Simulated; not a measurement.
# Si2Sn2O10Ca, PBEsol: a self-consistent calculation at fixed positions

Program: an electronic-structure code (development build), plane waves with its own PAW datasets. The cell is a crystal's, with a point defect. It was generated, and needn't be a real material.

## Input

Lengths are in Å, energies in eV and positions fractional. Keys for the starting density, mixing and convergence are left out.

```yaml
crystal:
  lattice:
    - [-7.052264, 0.034538, -0.014878]
    - [-1.278096, -4.4332, 3.060906]
    - [-1.321122, 4.436228, 3.046693]
  atoms:
    - { symbol: Si, position: [0.258123, 0.743484, 0.153651] }
    - { symbol: Si, position: [0.758003, 0.188506, 0.804852] }
    - { symbol: Sn, position: [0.501027, 0.477925, 0.477325] }
    - { symbol: Sn, position: [0.991582, 0.524719, 0.520397] }
    - { symbol: O, position: [0.246637, 0.382676, 0.57984] }
    - { symbol: O, position: [0.72703, 0.591136, 0.445614] }
    - { symbol: O, position: [0.078996, 0.135248, 0.287707] }
    - { symbol: O, position: [0.407691, 0.754423, 0.894225] }
    - { symbol: O, position: [0.936287, 0.902098, 0.762854] }
    - { symbol: O, position: [0.567744, 0.240904, 0.132425] }
    - { symbol: O, position: [0.657831, 0.163679, 0.59194] }
    - { symbol: O, position: [0.889402, 0.340128, 0.820729] }
    - { symbol: O, position: [0.39318, 0.833296, 0.410578] }
    - { symbol: O, position: [0.128221, 0.581451, 0.135722] }
    - { symbol: Ca, position: [0.732484, 0.849351, 0.169733] }
kpoints:
  mp_grid: { grid: [3, 4, 4], shift: [0.0, 0.5, 0.5] }
magnetization:
  spin_polarized: false
scf:
  occupations: { method: fermi_dirac, width: 0.0374 }
  lower_state_search: "off"
hamiltonian:
  pseudopotentials: { kind: paw }
  xc: pbesol
basis:
  ecutwfc: 420
```

## Result

- Free energy: -20542.8285 eV per cell, -1369.5219 eV per atom (its zero depends on the PAW datasets)
- Energy extrapolated to zero smearing: -20542.7906 eV per cell
- Valence electrons: 106
- k-points at the start of the run: 24
- Spin: not polarised

Electrons near each atom are the smooth valence density's integral over a sphere (radii in Å: Si 1.40, Sn 1.40, O 0.95, Ca 1.40). The spheres may overlap, only waves up to 11 Å⁻¹ are summed, and the values aren't ionic charges.

| Atom | Electrons |
|---|---|
| Si 1 | 6.68 |
| Si 2 | 8.18 |
| Sn 3 | 13.25 |
| Sn 4 | 12.79 |
| O 5 | 5.62 |
| O 6 | 5.82 |
| O 7 | 5.47 |
| O 8 | 5.73 |
| O 9 | 5.75 |
| O 10 | 5.79 |
| O 11 | 5.91 |
| O 12 | 5.98 |
| O 13 | 5.57 |
| O 14 | 5.92 |
| Ca 15 | 8.52 |

Long-wave Fourier components of the smooth valence density, as its integral over the cell times exp(-iG·r), in electrons:

| h k l | d, Å | Re | Im |
|---|---|---|---|
| 1 0 0 | 6.495 | -0.63 | 8.51 |
| 0 1 0 | 5.041 | -18.6 | 2.86 |
| 0 0 1 | 5.026 | -21.9 | -5.24 |
| 1 0 1 | 4.805 | -1.36 | 6.96 |
| 1 1 0 | 4.779 | 2.93 | 4.99 |
| 0 1 -1 | 4.434 | 13.5 | 6.23 |
| 1 -1 1 | 3.680 | -8.57 | -1.05 |
| 1 1 -1 | 3.645 | 4.26 | -2.48 |
| 1 -1 0 | 3.485 | -5.97 | 6.50 |
| 1 0 -1 | 3.465 | 5.97 | -6.23 |
| 1 1 1 | 3.306 | 2.90 | 8.66 |
| 2 0 1 | 3.254 | -25.3 | 4.11 |
| 2 0 0 | 3.247 | 10.2 | -1.36 |
| 2 1 0 | 3.234 | -22.0 | -1.90 |

This state isn't known to be the ground state.
